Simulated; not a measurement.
# S2LiCr, HSE06: a self-consistent calculation at fixed positions

Program: an electronic-structure code (development build), plane waves with its own PAW datasets. The cell is a known structure type with other elements put in, at an estimated volume. It was generated, and needn't be a real material.

## Input

Lengths are in Å, energies in eV and positions fractional. Keys for the starting density, mixing and convergence are left out.

```yaml
crystal:
  lattice:
    - [3.325222, 0.0, 0.0]
    - [-1.662611, 2.879731, 0.0]
    - [0.0, 0.0, 6.038088]
  atoms:
    - { symbol: S, position: [0.3333, 0.6667, 0.235] }
    - { symbol: S, position: [0.6667, 0.3333, 0.765] }
    - { symbol: Li, position: [0.0, 0.0, 0.5] }
    - { symbol: Cr, position: [0.0, 0.0, 0.0], spin: 3.0 }
kpoints:
  mp_grid: { grid: [6, 6, 3], shift: [0, 0, 0] }
magnetization:
  spin_polarized: true
scf:
  occupations: { method: fermi_dirac }
hamiltonian:
  pseudopotentials: { kind: paw }
  xc: hse06
basis:
  ecutwfc: 420
```

## Result

- Free energy: -5391.3631 eV per cell, -1347.8408 eV per atom (its zero depends on the PAW datasets)
- Energy extrapolated to zero smearing: -5391.3631 eV per cell
- Valence electrons: 29
- k-points at the start of the run: 34
- Spin: collinear
- Total spin moment of the cell: about 3.0 μB

Electrons near each atom are the smooth valence density's integral over a sphere (radii in Å: S 1.32, Li 1.40, Cr 1.40). The spheres may overlap, only waves up to 11 Å⁻¹ are summed, and the values aren't ionic charges. The spin moments are the program's own, from other spheres that don't overlap.

| Atom | Electrons | Spin moment, μB |
|---|---|---|
| S 1 | 5.55 | -0.05 |
| S 2 | 5.55 | -0.05 |
| Li 3 | 2.97 | 0.00 |
| Cr 4 | 13.50 | 2.78 |

Long-wave Fourier components of the smooth valence density, as its integral over the cell times exp(-iG·r), in electrons:

| h k l | d, Å | Re | Im |
|---|---|---|---|
| 0 0 1 | 6.038 | 10.8 | 0.00 |
| 0 0 2 | 3.019 | 5.89 | 0.00 |
| 1 0 0 | 2.880 | 8.42 | 0.00 |
| 0 1 0 | 2.880 | 8.42 | 0.00 |
| 1 -1 0 | 2.880 | 8.41 | 0.00 |
| 1 0 1 | 2.599 | 3.06 | 0.00 |
| 1 0 -1 | 2.599 | 9.95 | 0.00 |
| 0 1 1 | 2.599 | 9.95 | 0.00 |
| 0 1 -1 | 2.599 | 3.06 | 0.00 |
| 1 -1 1 | 2.599 | 9.95 | 0.00 |
| 1 -1 -1 | 2.599 | 3.06 | 0.00 |
| 1 0 2 | 2.084 | 9.01 | 0.00 |
| 1 0 -2 | 2.084 | 9.67 | 0.00 |
| 0 1 2 | 2.084 | 9.67 | 0.00 |

This state isn't known to be the ground state. A hybrid can settle in a wrong state on a partly filled d or f shell, so these values are doubtful.
